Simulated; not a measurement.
# Cl6K2NaGe, PBE: a self-consistent calculation at fixed positions

Program: an electronic-structure code (development build), plane waves with its own PAW datasets. The cell is a known structure type with other elements put in, then strained and with its atoms displaced. It was generated, and needn't be a real material.

## Input

Lengths are in Å, energies in eV and positions fractional. Keys for the starting density, mixing and convergence are left out.

```yaml
crystal:
  lattice:
    - [0.000206, 5.395511, 5.399346]
    - [5.171264, 0.10292, 5.296632]
    - [5.179014, 5.300547, 0.09517]
  atoms:
    - { symbol: Cl, position: [0.825316, 0.254584, 0.201264] }
    - { symbol: Cl, position: [0.217206, 0.742197, 0.265329] }
    - { symbol: Cl, position: [0.272524, 0.744907, 0.745806] }
    - { symbol: Cl, position: [0.791913, 0.260846, 0.703093] }
    - { symbol: Cl, position: [0.202011, 0.25155, 0.802521] }
    - { symbol: Cl, position: [0.742672, 0.744519, 0.209902] }
    - { symbol: K, position: [0.268554, 0.172296, 0.356362] }
    - { symbol: K, position: [0.789322, 0.772302, 0.7729] }
    - { symbol: Na, position: [0.551242, 0.494522, 0.515102] }
    - { symbol: Ge, position: [0.987405, 0.990391, 0.0036] }
kpoints:
  mp_grid: { grid: [3, 3, 3], shift: [0.0, 0.0, 0.0] }
magnetization:
  spin_polarized: false
scf:
  occupations: { method: methfessel_paxton, width: 0.0146 }
  lower_state_search: "off"
hamiltonian:
  pseudopotentials: { kind: paw }
  xc: pbe
basis:
  ecutwfc: 420
```

## Result

- Free energy: -15346.8078 eV per cell, -1534.6808 eV per atom (its zero depends on the PAW datasets)
- Energy extrapolated to zero smearing: -15346.8078 eV per cell
- Valence electrons: 83
- k-points at the start of the run: 14
- Spin: not polarised

Electrons near each atom are the smooth valence density's integral over a sphere (radii in Å: Cl 1.28, K 1.40, Na 1.40, Ge 1.40). The spheres may overlap, only waves up to 11 Å⁻¹ are summed, and the values aren't ionic charges.

| Atom | Electrons |
|---|---|
| Cl 1 | 6.20 |
| Cl 2 | 6.15 |
| Cl 3 | 6.20 |
| Cl 4 | 6.23 |
| Cl 5 | 6.19 |
| Cl 6 | 6.21 |
| K 7 | 7.79 |
| K 8 | 7.79 |
| Na 9 | 8.54 |
| Ge 10 | 12.45 |

Long-wave Fourier components of the smooth valence density, as its integral over the cell times exp(-iG·r), in electrons:

| h k l | d, Å | Re | Im |
|---|---|---|---|
| 1 1 1 | 6.143 | 1.46 | 4.94 |
| 1 0 0 | 6.143 | 11.8 | 2.86 |
| 0 0 1 | 6.000 | 3.48 | 1.94 |
| 0 1 0 | 5.989 | 7.36 | 1.25 |
| 1 1 0 | 5.298 | 16.6 | -6.38 |
| 1 0 1 | 5.294 | 18.5 | 4.32 |
| 0 1 1 | 5.175 | 16.8 | 2.07 |
| 2 1 1 | 3.817 | 16.3 | -16.4 |
| 1 0 -1 | 3.705 | 20.7 | 3.09 |
| 1 1 2 | 3.704 | 14.8 | -11.7 |
| 1 2 1 | 3.699 | 18.6 | -2.87 |
| 1 -1 0 | 3.698 | 19.3 | -2.02 |
| 0 1 -1 | 3.677 | 17.1 | 6.31 |
| 2 1 0 | 3.221 | 3.86 | 4.55 |

This state isn't known to be the ground state.
